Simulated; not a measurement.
# BrBi2SmO4, r2SCAN +U: a self-consistent calculation at fixed positions

Program: an electronic-structure code (development build), plane waves with its own PAW datasets. The cell is a known structure type with other elements put in, at an estimated volume. It was generated, and needn't be a real material.

## Input

Lengths are in Å, energies in eV and positions fractional. Keys for the starting density, mixing and convergence are left out.

```yaml
crystal:
  lattice:
    - [3.91836312, 0.0, 0.0]
    - [0.0, 3.91836312, 0.0]
    - [0.0, 0.0, 9.21938142]
  atoms:
    - { symbol: Br, position: [0.0, 0.0, 0.5] }
    - { symbol: Bi, position: [0.5, 0.5, 0.7257] }
    - { symbol: Bi, position: [0.5, 0.5, 0.2743] }
    - { symbol: Sm, position: [0.0, 0.0, 0.0] }
    - { symbol: O, position: [0.5, 0.0, 0.847] }
    - { symbol: O, position: [0.0, 0.5, 0.847] }
    - { symbol: O, position: [0.5, 0.0, 0.153] }
    - { symbol: O, position: [0.0, 0.5, 0.153] }
kpoints:
  mp_grid: { grid: [5, 5, 2], shift: [0.0, 0.0, 0.5] }
magnetization:
  spin_polarized: true
scf:
  occupations: { method: fermi_dirac }
hamiltonian:
  pseudopotentials: { kind: paw }
  xc: r2scan
  hubbard: { projectors: atomic, sites: [{ species: Sm, l: f, u_eff: 6.63 }] }
basis:
  ecutwfc: 500
```

## Result

- Free energy: -38152.8111 eV per cell, -4769.1014 eV per atom (its zero depends on the PAW datasets)
- Energy extrapolated to zero smearing: -38152.8111 eV per cell
- Valence electrons: 77
- k-points at the start of the run: 25 (the crystal's symmetry wasn't imposed)
- Spin: collinear
- Total spin moment of the cell: about 5.0 μB

Electrons near each atom are the smooth valence density's integral over a sphere (radii in Å: Br 1.40, Bi 1.40, Sm 1.40, O 0.95). The spheres may overlap, only waves up to 11 Å⁻¹ are summed, and the values aren't ionic charges. The spin moments are the program's own, from other spheres that don't overlap.

| Atom | Electrons | Spin moment, μB |
|---|---|---|
| Br 1 | 6.10 | 0.00 |
| Bi 2 | 12.67 | 0.00 |
| Bi 3 | 12.67 | 0.00 |
| Sm 4 | 13.60 | 4.93 |
| O 5 | 5.72 | -0.02 |
| O 6 | 5.72 | -0.02 |
| O 7 | 5.72 | -0.02 |
| O 8 | 5.72 | -0.02 |

Eigenvalues of the Hubbard occupation matrices (spin up; spin down):

- Sm 4 4f: 0.01 0.04 1.00 1.00 1.00 1.00 1.00; 0.01 0.01 0.01 0.01 0.01 0.01 0.03

Long-wave Fourier components of the smooth valence density, as its integral over the cell times exp(-iG·r), in electrons:

| h k l | d, Å | Re | Im |
|---|---|---|---|
| 0 0 1 | 9.219 | 17.5 | 0.00 |
| 0 0 2 | 4.610 | -11.6 | 0.00 |
| 0 1 0 | 3.918 | -4.65 | 0.00 |
| 1 0 0 | 3.918 | -4.64 | 0.00 |
| 0 1 1 | 3.606 | 9.18 | 0.00 |
| 0 1 -1 | 3.606 | 9.17 | 0.00 |
| 1 0 1 | 3.606 | 9.18 | 0.00 |
| 1 0 -1 | 3.606 | 9.18 | 0.00 |
| 0 0 3 | 3.073 | -4.94 | 0.00 |
| 0 1 2 | 2.986 | 26.3 | 0.00 |
| 0 1 -2 | 2.986 | 26.3 | 0.00 |
| 1 0 2 | 2.986 | 26.3 | 0.00 |
| 1 0 -2 | 2.986 | 26.3 | 0.00 |
| 1 1 0 | 2.771 | 7.46 | 0.00 |

This state isn't known to be the ground state. An open f shell has many self-consistent states, and a run often ends in a higher one.
